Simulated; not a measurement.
# Li2Br4Rb2Na, PBE: a self-consistent calculation at fixed positions

Program: an electronic-structure code (development build), plane waves with its own PAW datasets. The cell is a crystal's, with a point defect. It was generated, and needn't be a real material.

## Input

Lengths are in Å, energies in eV and positions fractional. Keys for the starting density, mixing and convergence are left out.

```yaml
crystal:
  lattice:
    - [0.01561, 4.608306, -0.012766]
    - [7.820447, -2.27711, -0.002799]
    - [0.009295, 0.02239, -8.165928]
  atoms:
    - { symbol: Li, position: [0.128906, 0.210776, 0.244724] }
    - { symbol: Li, position: [0.912663, 0.802393, 0.757418] }
    - { symbol: Br, position: [0.010118, 0.996368, 0.988328] }
    - { symbol: Br, position: [0.990899, 0.002754, 0.50538] }
    - { symbol: Br, position: [0.297026, 0.605484, 0.754689] }
    - { symbol: Br, position: [0.731655, 0.392782, 0.250226] }
    - { symbol: Rb, position: [0.625838, 0.24841, 0.748078] }
    - { symbol: Rb, position: [0.378205, 0.752973, 0.248152] }
    - { symbol: Na, position: [0.493404, 0.86571, 0.87109] }
kpoints:
  mp_grid: { grid: [4, 3, 3], shift: [0.0, 0.5, 0.5] }
magnetization:
  spin_polarized: false
scf:
  occupations: { method: fermi_dirac, width: 0.012 }
  lower_state_search: "off"
hamiltonian:
  pseudopotentials: { kind: paw }
  xc: pbe
basis:
  ecutwfc: 420
```

## Result

- Free energy: -19573.1493 eV per cell, -2174.7944 eV per atom (its zero depends on the PAW datasets)
- Energy extrapolated to zero smearing: -19573.1483 eV per cell
- Valence electrons: 61
- k-points at the start of the run: 19
- Spin: not polarised

Electrons near each atom are the smooth valence density's integral over a sphere (radii in Å: Li 1.40, Br 1.40, Rb 1.40, Na 1.40). The spheres may overlap, only waves up to 11 Å⁻¹ are summed, and the values aren't ionic charges.

| Atom | Electrons |
|---|---|
| Li 1 | 2.48 |
| Li 2 | 2.73 |
| Br 3 | 6.16 |
| Br 4 | 6.09 |
| Br 5 | 6.15 |
| Br 6 | 6.06 |
| Rb 7 | 7.45 |
| Rb 8 | 7.44 |
| Na 9 | 8.71 |

Long-wave Fourier components of the smooth valence density, as its integral over the cell times exp(-iG·r), in electrons:

| h k l | d, Å | Re | Im |
|---|---|---|---|
| 0 0 1 | 8.166 | 6.12 | 6.75 |
| 0 1 0 | 7.828 | 9.87 | 6.17 |
| 0 1 1 | 5.657 | 1.35 | 9.21 |
| 0 1 -1 | 5.644 | 5.60 | 0.05 |
| 1 0 0 | 4.429 | -5.18 | -0.39 |
| 1 -1 0 | 4.412 | -5.06 | 5.45 |
| 0 0 2 | 4.083 | -15.8 | 7.80 |
| 0 2 0 | 3.914 | -4.72 | 7.69 |
| 1 0 1 | 3.903 | -6.59 | -6.01 |
| 1 -1 1 | 3.889 | -4.80 | 0.40 |
| 1 0 -1 | 3.884 | -3.29 | 4.19 |
| 1 -1 -1 | 3.874 | -2.07 | 5.81 |
| 0 1 2 | 3.623 | 6.44 | 4.71 |
| 0 1 -2 | 3.617 | 18.0 | -5.01 |

This state isn't known to be the ground state.
